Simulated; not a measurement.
# F6KYCs2, a composed functional: a self-consistent calculation at fixed positions

Program: an electronic-structure code (development build), plane waves with its own PAW datasets. The cell is strained, with displaced atoms. It was generated, and needn't be a real material.

## Input

Lengths are in Å, energies in eV and positions fractional. Keys for the starting density, mixing and convergence are left out.

```yaml
crystal:
  lattice:
    - [0.011176, 4.718359, 4.712235]
    - [4.737332, -0.017515, 4.740925]
    - [4.719112, 4.72883, 0.000705]
  atoms:
    - { symbol: F, position: [0.760333, 0.266524, 0.191442] }
    - { symbol: F, position: [0.231296, 0.743394, 0.255237] }
    - { symbol: F, position: [0.225944, 0.752971, 0.763947] }
    - { symbol: F, position: [0.753935, 0.238303, 0.773994] }
    - { symbol: F, position: [0.243979, 0.179284, 0.788213] }
    - { symbol: F, position: [0.807033, 0.758776, 0.186803] }
    - { symbol: K, position: [0.483401, 0.507373, 0.460555] }
    - { symbol: "Y", position: [0.001045, 0.98908, 0.997379] }
    - { symbol: Cs, position: [0.230763, 0.221229, 0.258628] }
    - { symbol: Cs, position: [0.747232, 0.776861, 0.783758] }
kpoints:
  mp_grid: { grid: [2, 2, 2], shift: [0, 0, 0] }
magnetization:
  spin_polarized: false
scf:
  occupations: { method: fermi_dirac }
hamiltonian:
  pseudopotentials: { kind: paw }
  xc:
    exchange: pbe
    correlation: pbe
    exx: { coeff: 0.126, omega: 0.18 }
basis:
  ecutwfc: 420
```

## Result

The hybrid ran on the mesh above. Its free energy and density were then corrected to a 4×4×4 mesh, by adding the change that a PBE run showed between the two meshes.

- Free energy: -21600.2181 eV per cell, -2160.0218 eV per atom (its zero depends on the PAW datasets)
- Valence electrons: 80
- k-points at the start of the run: 8
- Spin: not polarised

Electrons near each atom are the smooth valence density's integral over a sphere (radii in Å: F 0.96, K 1.40, Y 1.40, Cs 1.40). The spheres may overlap, only waves up to 11 Å⁻¹ are summed, and the values aren't ionic charges.

| Atom | Electrons |
|---|---|
| F 1 | 6.73 |
| F 2 | 6.74 |
| F 3 | 6.72 |
| F 4 | 6.71 |
| F 5 | 6.76 |
| F 6 | 6.77 |
| K 7 | 7.98 |
| Y 8 | 9.15 |
| Cs 9 | 6.69 |
| Cs 10 | 6.70 |

Long-wave Fourier components of the smooth valence density, as its integral over the cell times exp(-iG·r), in electrons:

| h k l | d, Å | Re | Im |
|---|---|---|---|
| 0 1 0 | 5.483 | 5.93 | 1.59 |
| 1 1 1 | 5.456 | 1.79 | -0.98 |
| 0 0 1 | 5.455 | 10.1 | -1.01 |
| 1 0 0 | 5.439 | 6.57 | -1.06 |
| 1 0 1 | 4.732 | 15.8 | 5.02 |
| 1 1 0 | 4.726 | 17.9 | 0.76 |
| 0 1 1 | 4.723 | 16.4 | 5.42 |
| 0 1 -1 | 3.354 | 8.17 | -5.49 |
| 1 2 1 | 3.351 | 7.24 | -1.26 |
| 1 -1 0 | 3.345 | 6.23 | -4.36 |
| 1 1 2 | 3.340 | 6.19 | 2.40 |
| 2 1 1 | 3.334 | 6.73 | 4.49 |
| 1 0 -1 | 3.330 | 9.19 | 5.66 |
| 1 -1 1 | 2.860 | 0.78 | -3.46 |

This state isn't known to be the ground state.
